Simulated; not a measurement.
# Zr2Ti2As2, PBE with spin-orbit coupling: a self-consistent calculation at fixed positions

Program: an electronic-structure code (development build), plane waves with its own PAW datasets. The cell is strained, with displaced atoms. It was generated, and needn't be a real material.

## Input

Lengths are in Å, energies in eV and positions fractional. Keys for the starting density, mixing and convergence are left out.

```yaml
crystal:
  lattice:
    - [0.004008, 3.857186, 0.035919]
    - [3.828268, 0.004008, 0.071323]
    - [1.776964, 1.860508, -7.421704]
  atoms:
    - { symbol: Zr, position: [0.281191, 0.334417, 0.363058] }
    - { symbol: Zr, position: [0.597464, 0.683038, 0.640667] }
    - { symbol: Ti, position: [0.505726, 0.966814, 0.019503] }
    - { symbol: Ti, position: [0.018064, 0.51224, 0.99426] }
    - { symbol: As, position: [0.139076, 0.121893, 0.739829] }
    - { symbol: As, position: [0.88489, 0.850872, 0.258646] }
kpoints:
  mp_grid: { grid: [5, 5, 3], shift: [0.5, 0.0, 0.5] }
magnetization:
  noncollinear: true
  spin_orbit: true
scf:
  occupations: { method: fermi_dirac }
hamiltonian:
  pseudopotentials: { kind: paw_fr }
  xc: pbe
basis:
  ecutwfc: 420
```

## Result

- Free energy: -23086.4529 eV per cell, -3847.7422 eV per atom (its zero depends on the PAW datasets)
- Energy extrapolated to zero smearing: -23086.3792 eV per cell
- Valence electrons: 78
- k-points at the start of the run: 38
- Spin: spinor wavefunctions, with every site's spin moment under 0.01 μB

Electrons near each atom are the smooth valence density's integral over a sphere (radii in Å: Zr 1.40, Ti 1.40, As 1.40). The spheres may overlap, only waves up to 11 Å⁻¹ are summed, and the values aren't ionic charges.

| Atom | Electrons |
|---|---|
| Zr 1 | 10.06 |
| Zr 2 | 10.09 |
| Ti 3 | 11.06 |
| Ti 4 | 11.08 |
| As 5 | 14.43 |
| As 6 | 14.45 |

Long-wave Fourier components of the smooth valence density, as its integral over the cell times exp(-iG·r), in electrons:

| h k l | d, Å | Re | Im |
|---|---|---|---|
| 0 0 1 | 7.471 | 6.62 | -0.80 |
| 1 0 0 | 3.751 | 8.24 | -4.95 |
| 0 1 0 | 3.740 | 7.95 | 4.13 |
| 0 0 2 | 3.735 | -8.32 | -1.64 |
| 1 0 1 | 3.717 | 11.3 | -1.97 |
| 0 1 1 | 3.674 | 10.3 | 2.93 |
| 0 1 -1 | 3.090 | -4.70 | 1.47 |
| 1 0 -1 | 3.077 | -4.45 | 4.17 |
| 1 0 2 | 3.022 | -5.24 | 6.71 |
| 0 1 2 | 2.981 | -3.77 | -2.54 |
| 1 1 1 | 2.718 | 15.3 | 4.21 |
| 1 -1 0 | 2.714 | 14.7 | 3.26 |
| 1 1 0 | 2.588 | -18.5 | -1.40 |
| 1 -1 1 | 2.562 | -20.5 | -0.21 |

This state isn't known to be the ground state.
